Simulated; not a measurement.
# Rh4Ho2, PBE: a self-consistent calculation at fixed positions

Program: an electronic-structure code (development build), plane waves with its own PAW datasets. The cell matches entry 1522391 of the Crystallography Open Database, at 0.972 times its volume per atom.

## Input

Lengths are in Å, energies in eV and positions fractional. Keys for the starting density, mixing and convergence are left out.

```yaml
crystal:
  lattice:
    - [0.0, 3.67741688, 3.67741688]
    - [3.67741688, 0.0, 3.67741688]
    - [3.67741688, 3.67741688, 0.0]
  atoms:
    - { symbol: Rh, position: [0.625, 0.625, 0.625], spin: 1, spin_axis: [0.70711, 0.70711, 0.0] }
    - { symbol: Rh, position: [0.125, 0.625, 0.625], spin: -1, spin_axis: [0.70711, 0.70711, 0.0] }
    - { symbol: Rh, position: [0.625, 0.625, 0.125], spin: 1, spin_axis: [0.70711, 0.70711, 0.0] }
    - { symbol: Rh, position: [0.625, 0.125, 0.625], spin: -1, spin_axis: [0.70711, 0.70711, 0.0] }
    - { symbol: Ho, position: [0.0, 0.0, 0.0], spin: 4, spin_axis: [0.70711, 0.70711, 0.0] }
    - { symbol: Ho, position: [0.25, 0.25, 0.25], spin: -4, spin_axis: [0.70711, 0.70711, 0.0] }
kpoints:
  mp_grid: { grid: [4, 4, 4], shift: [0.0, 0.0, 0.0] }
magnetization:
  noncollinear: true
  spin_orbit: false
scf:
  occupations: { method: fermi_dirac }
hamiltonian:
  pseudopotentials: { kind: paw }
  xc: pbe
basis:
  ecutwfc: 420
```

## Result

- Free energy: -48253.7163 eV per cell, -8042.2861 eV per atom (its zero depends on the PAW datasets)
- Energy extrapolated to zero smearing: -48253.5635 eV per cell
- Valence electrons: 110
- k-points at the start of the run: 13
- Spin: spinor wavefunctions
- Total spin moment of the cell: about (0.0, 0.0, 0.0) μB

Electrons near each atom are the smooth valence density's integral over a sphere (radii in Å: Rh 1.40, Ho 1.40). The spheres may overlap, only waves up to 11 Å⁻¹ are summed, and the values aren't ionic charges. The spin moments are the program's own, under a smooth weight round each atom that overlaps its neighbours', so an atom can show some of a neighbour's spin and they needn't add up to the total.

| Atom | Electrons | Spin moment (x, y, z), μB |
|---|---|---|
| Rh 1 | 16.54 | 0.00, 0.00, 0.00 |
| Rh 2 | 16.54 | 0.00, 0.00, 0.00 |
| Rh 3 | 16.54 | 0.00, 0.00, 0.00 |
| Rh 4 | 16.54 | 0.00, 0.00, 0.00 |
| Ho 5 | 19.03 | 2.55, 2.55, 0.00 |
| Ho 6 | 19.03 | -2.55, -2.55, 0.00 |

Long-wave Fourier components of the smooth valence density, as its integral over the cell times exp(-iG·r), in electrons:

| h k l | d, Å | Re | Im |
|---|---|---|---|
| 0 1 0 | 4.246 | -2.53 | 2.53 |
| 1 0 0 | 4.246 | -2.53 | 2.53 |
| 0 0 1 | 4.246 | -2.53 | 2.53 |
| 1 1 1 | 4.246 | -2.53 | -2.53 |
| 0 1 -1 | 2.600 | 24.1 | 0.00 |
| 1 0 -1 | 2.600 | 24.1 | 0.00 |
| 1 -1 0 | 2.600 | 24.1 | 0.00 |
| 1 1 2 | 2.600 | 24.1 | 0.00 |
| 1 2 1 | 2.600 | 24.1 | 0.00 |
| 2 1 1 | 2.600 | 24.1 | 0.00 |
| 0 2 1 | 2.218 | 21.4 | 21.4 |
| 2 0 1 | 2.218 | 21.4 | 21.4 |
| 0 1 2 | 2.218 | 21.4 | 21.4 |
| 1 0 2 | 2.218 | 21.4 | 21.4 |

This state isn't known to be the ground state. An open f shell has many self-consistent states, and a run often ends in a higher one.
